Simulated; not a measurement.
# P2Sr2Cd2, revPBE: a self-consistent calculation at fixed positions

Program: an electronic-structure code (development build), plane waves with its own PAW datasets. The cell is a known structure type with other elements put in, then strained and with its atoms displaced. It was generated, and needn't be a real material.

## Input

Lengths are in Å, energies in eV and positions fractional. Keys for the starting density, mixing and convergence are left out.

```yaml
crystal:
  lattice:
    - [4.381876, 0.013703, 0.026163]
    - [-2.179071, 3.86273, -0.015405]
    - [0.048836, -0.005008, 8.408039]
  atoms:
    - { symbol: P, position: [0.338008, 0.685809, 0.242206] }
    - { symbol: P, position: [0.663931, 0.317955, 0.73437] }
    - { symbol: Sr, position: [0.03819, 0.027226, 0.997092] }
    - { symbol: Sr, position: [0.997252, 0.959258, 0.499029] }
    - { symbol: Cd, position: [0.336071, 0.646575, 0.756485] }
    - { symbol: Cd, position: [0.668875, 0.334567, 0.259905] }
kpoints:
  mp_grid: { grid: [5, 5, 2], shift: [0.5, 0.0, 0.5] }
magnetization:
  spin_polarized: false
scf:
  occupations: { method: methfessel_paxton, width: 0.2411 }
  lower_state_search: "off"
hamiltonian:
  pseudopotentials: { kind: paw }
  xc: revpbe
basis:
  ecutwfc: 420
```

## Result

- Free energy: -25137.1932 eV per cell, -4189.5322 eV per atom (its zero depends on the PAW datasets)
- Energy extrapolated to zero smearing: -25137.1920 eV per cell
- Valence electrons: 70
- k-points at the start of the run: 25
- Spin: not polarised

Electrons near each atom are the smooth valence density's integral over a sphere (radii in Å: P 1.39, Sr 1.40, Cd 1.40). The spheres may overlap, only waves up to 11 Å⁻¹ are summed, and the values aren't ionic charges.

| Atom | Electrons |
|---|---|
| P 1 | 4.51 |
| P 2 | 4.51 |
| Sr 3 | 8.08 |
| Sr 4 | 8.10 |
| Cd 5 | 18.95 |
| Cd 6 | 18.94 |

Long-wave Fourier components of the smooth valence density, as its integral over the cell times exp(-iG·r), in electrons:

| h k l | d, Å | Re | Im |
|---|---|---|---|
| 0 0 1 | 8.408 | -0.63 | 0.11 |
| 0 0 2 | 4.204 | -25.1 | 2.75 |
| 0 1 0 | 3.869 | -7.85 | -0.48 |
| 1 0 0 | 3.823 | -6.75 | -1.06 |
| 1 -1 0 | 3.803 | -5.06 | -0.82 |
| 0 1 -1 | 3.517 | 20.2 | 0.74 |
| 0 1 1 | 3.513 | -19.8 | -2.15 |
| 1 0 1 | 3.493 | 21.4 | -3.36 |
| 1 -1 1 | 3.479 | -22.0 | 4.64 |
| 1 0 -1 | 3.468 | -21.3 | -2.71 |
| 1 -1 -1 | 3.451 | 22.8 | 0.51 |
| 0 1 -2 | 2.849 | 23.6 | 2.19 |
| 0 1 2 | 2.845 | 24.4 | 0.06 |
| 1 0 2 | 2.842 | 22.7 | -1.99 |

This state isn't known to be the ground state.
